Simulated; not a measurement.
# As4Ag2Nd2, PBE: a self-consistent calculation at fixed positions

Program: an electronic-structure code (development build), plane waves with its own PAW datasets. The cell matches entry 1509202 of the Crystallography Open Database, at 1.018 times its volume per atom.

## Input

Lengths are in Å, energies in eV and positions fractional. Keys for the starting density, mixing and convergence are left out.

```yaml
crystal:
  lattice:
    - [4.03642171, 0.0, 0.0]
    - [0.0, 4.07616116, 0.0]
    - [0.0, 0.0, 10.56485921]
  atoms:
    - { symbol: As, position: [0.25, 0.25, 0.1793] }
    - { symbol: As, position: [0.75, 0.75, 0.8207] }
    - { symbol: Ag, position: [0.25, 0.75, 0.0001] }
    - { symbol: Ag, position: [0.75, 0.25, 0.9999] }
    - { symbol: Nd, position: [0.25, 0.25, 0.7301], spin: 3.0 }
    - { symbol: Nd, position: [0.75, 0.75, 0.2699], spin: -3.0 }
    - { symbol: As, position: [0.25, 0.75, 0.4955] }
    - { symbol: As, position: [0.75, 0.25, 0.5045] }
kpoints:
  mp_grid: { grid: [5, 5, 2], shift: [0.0, 0.5, 0.0] }
magnetization:
  spin_polarized: true
scf:
  occupations: { method: gaussian, width: 0.0231 }
hamiltonian:
  pseudopotentials: { kind: paw }
  xc: pbe
basis:
  ecutwfc: 420
```

## Result

- Free energy: -49273.5965 eV per cell, -6159.1996 eV per atom (its zero depends on the PAW datasets)
- Energy extrapolated to zero smearing: -49273.5965 eV per cell
- Valence electrons: 126
- k-points at the start of the run: 26 (the crystal's symmetry wasn't imposed)
- Spin: collinear
- Total spin moment of the cell: about 0.0 μB

Electrons near each atom are the smooth valence density's integral over a sphere (radii in Å: As 1.40, Ag 1.40, Nd 1.40). The spheres may overlap, only waves up to 11 Å⁻¹ are summed, and the values aren't ionic charges. The spin moments are the program's own, from other spheres that don't overlap.

| Atom | Electrons | Spin moment, μB |
|---|---|---|
| As 1 | 14.12 | 0.05 |
| As 2 | 14.12 | -0.05 |
| Ag 3 | 18.14 | 0.00 |
| Ag 4 | 18.14 | 0.00 |
| Nd 5 | 11.54 | 3.11 |
| Nd 6 | 11.54 | -3.11 |
| As 7 | 13.89 | 0.01 |
| As 8 | 13.89 | -0.01 |

Long-wave Fourier components of the smooth valence density, as its integral over the cell times exp(-iG·r), in electrons:

| h k l | d, Å | Re | Im |
|---|---|---|---|
| 0 0 1 | 10.565 | 16.9 | 0.00 |
| 0 0 2 | 5.282 | 21.8 | 0.00 |
| 0 1 1 | 3.803 | -3.49 | 0.00 |
| 0 1 -1 | 3.803 | 3.49 | 0.00 |
| 1 0 1 | 3.771 | -4.89 | 0.00 |
| 1 0 -1 | 3.771 | 4.89 | 0.00 |
| 0 0 3 | 3.522 | -9.72 | 0.00 |
| 0 1 2 | 3.227 | -21.1 | 0.00 |
| 0 1 -2 | 3.227 | 21.1 | 0.00 |
| 1 0 2 | 3.207 | -18.7 | 0.00 |
| 1 0 -2 | 3.207 | 18.7 | 0.00 |
| 1 1 0 | 2.868 | 12.2 | 0.00 |
| 1 -1 0 | 2.868 | -12.2 | 0.00 |
| 1 1 1 | 2.768 | -1.94 | 0.00 |

This state isn't known to be the ground state. An open f shell has many self-consistent states, and a run often ends in a higher one.
